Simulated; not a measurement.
# Ga2PtLi, a composed functional: a self-consistent calculation at fixed positions

Program: an electronic-structure code (development build), plane waves with its own PAW datasets. The cell is a known structure type with other elements put in, at an estimated volume, with no exact symmetry. It was generated, and needn't be a real material.

## Input

Lengths are in Å, energies in eV and positions fractional. Keys for the starting density, mixing and convergence are left out.

```yaml
crystal:
  lattice:
    - [0.00201152, 3.14320369, 3.14642172]
    - [3.14014625, 0.00724108, 3.14119217]
    - [3.14312238, 3.14094926, 0.00426595]
  atoms:
    - { symbol: Ga, position: [0.219699, 0.273539, 0.263988] }
    - { symbol: Ga, position: [0.73739, 0.735136, 0.771529] }
    - { symbol: Pt, position: [0.538907, 0.540264, 0.438827] }
    - { symbol: Li, position: [0.044358, 0.978662, 0.031631] }
kpoints:
  mp_grid: { grid: [5, 5, 5], shift: [0.5, 0.0, 0.0] }
magnetization:
  spin_polarized: false
scf:
  occupations: { method: fermi_dirac, width: 0.0162 }
  lower_state_search: "off"
hamiltonian:
  pseudopotentials: { kind: paw }
  xc: { exchange: r2scan, correlation: pbe }
basis:
  ecutwfc: 500
```

## Result

- Free energy: -20321.3458 eV per cell, -5080.3364 eV per atom (its zero depends on the PAW datasets)
- Energy extrapolated to zero smearing: -20321.3452 eV per cell
- Valence electrons: 47
- k-points at the start of the run: 63
- Spin: not polarised

Electrons near each atom are the smooth valence density's integral over a sphere (radii in Å: Ga 1.40, Pt 1.40, Li 1.40). The spheres may overlap, only waves up to 11 Å⁻¹ are summed, and the values aren't ionic charges.

| Atom | Electrons |
|---|---|
| Ga 1 | 12.14 |
| Ga 2 | 12.16 |
| Pt 3 | 17.10 |
| Li 4 | 2.92 |

Long-wave Fourier components of the smooth valence density, as its integral over the cell times exp(-iG·r), in electrons:

| h k l | d, Å | Re | Im |
|---|---|---|---|
| 1 1 1 | 3.631 | -9.88 | 0.72 |
| 1 0 0 | 3.628 | -9.26 | 2.67 |
| 0 0 1 | 3.625 | -9.29 | -5.28 |
| 0 1 0 | 3.620 | -12.6 | 3.56 |
| 1 1 0 | 3.142 | -6.61 | -7.71 |
| 0 1 1 | 3.141 | -5.19 | 3.94 |
| 1 0 1 | 3.138 | -5.62 | 0.25 |
| 2 1 1 | 2.224 | 23.1 | -1.58 |
| 1 1 2 | 2.222 | 23.4 | -0.51 |
| 1 0 -1 | 2.221 | 22.1 | -0.88 |
| 1 2 1 | 2.221 | 23.3 | -3.45 |
| 1 -1 0 | 2.218 | 23.4 | 1.81 |
| 0 1 -1 | 2.217 | 22.2 | -2.69 |
| 2 2 1 | 1.896 | -4.79 | 2.52 |

This state isn't known to be the ground state.
